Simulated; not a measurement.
# Sn2LaNi2, r2SCAN: a self-consistent calculation at fixed positions

Program: an electronic-structure code (development build), plane waves with its own PAW datasets. The cell is strained, with displaced atoms. It was generated, and needn't be a real material.

## Input

Lengths are in Å, energies in eV and positions fractional. Keys for the starting density, mixing and convergence are left out.

```yaml
crystal:
  lattice:
    - [0.020472, 4.392655, 0.006488]
    - [4.375992, 0.020472, 0.005888]
    - [2.191507, 2.199153, -5.131769]
  atoms:
    - { symbol: Sn, position: [0.410009, 0.375037, 0.244916] }
    - { symbol: Sn, position: [0.664744, 0.653328, 0.727208] }
    - { symbol: La, position: [0.015191, 0.991183, 0.998658] }
    - { symbol: Ni, position: [0.729714, 0.251552, 0.523101] }
    - { symbol: Ni, position: [0.23074, 0.737134, 0.496964] }
kpoints:
  mp_grid: { grid: [5, 5, 4], shift: [0.0, 0.0, 0.5] }
magnetization:
  spin_polarized: false
scf:
  occupations: { method: fermi_dirac, width: 0.0312 }
  lower_state_search: "off"
hamiltonian:
  pseudopotentials: { kind: paw }
  xc: r2scan
basis:
  ecutwfc: 500
```

## Result

- Free energy: -30034.5692 eV per cell, -6006.9138 eV per atom (its zero depends on the PAW datasets)
- Energy extrapolated to zero smearing: -30034.5640 eV per cell
- Valence electrons: 75
- k-points at the start of the run: 50
- Spin: not polarised

Electrons near each atom are the smooth valence density's integral over a sphere (radii in Å: Sn 1.40, La 1.40, Ni 1.38). The spheres may overlap, only waves up to 11 Å⁻¹ are summed, and the values aren't ionic charges.

| Atom | Electrons |
|---|---|
| Sn 1 | 12.57 |
| Sn 2 | 12.69 |
| La 3 | 8.18 |
| Ni 4 | 17.80 |
| Ni 5 | 17.81 |

Long-wave Fourier components of the smooth valence density, as the integral over the cell of the density times exp(-iG·r), in electrons:

| h k l | d, Å | Re | Im |
|---|---|---|---|
| 0 0 1 | 5.138 | -26.2 | 2.00 |
| 1 0 0 | 4.043 | -7.87 | 2.70 |
| 1 0 1 | 4.035 | -10.0 | 1.35 |
| 0 1 0 | 4.030 | -8.35 | 1.44 |
| 0 1 1 | 4.022 | -4.90 | 0.31 |
| 1 1 1 | 3.115 | -6.97 | -6.79 |
| 1 -1 0 | 3.086 | -7.04 | -5.53 |
| 1 0 -1 | 2.705 | 16.0 | -3.48 |
| 0 1 -1 | 2.701 | 14.0 | -2.04 |
| 1 0 2 | 2.697 | 18.8 | -0.95 |
| 0 1 2 | 2.694 | 8.48 | 1.64 |
| 1 1 0 | 2.668 | 27.0 | 4.48 |
| 1 1 2 | 2.659 | 28.1 | 0.82 |
| 1 -1 -1 | 2.646 | 28.4 | 3.32 |

This state isn't known to be the ground state. Spin polarisation was switched off, and a magnetic state may lie much lower.
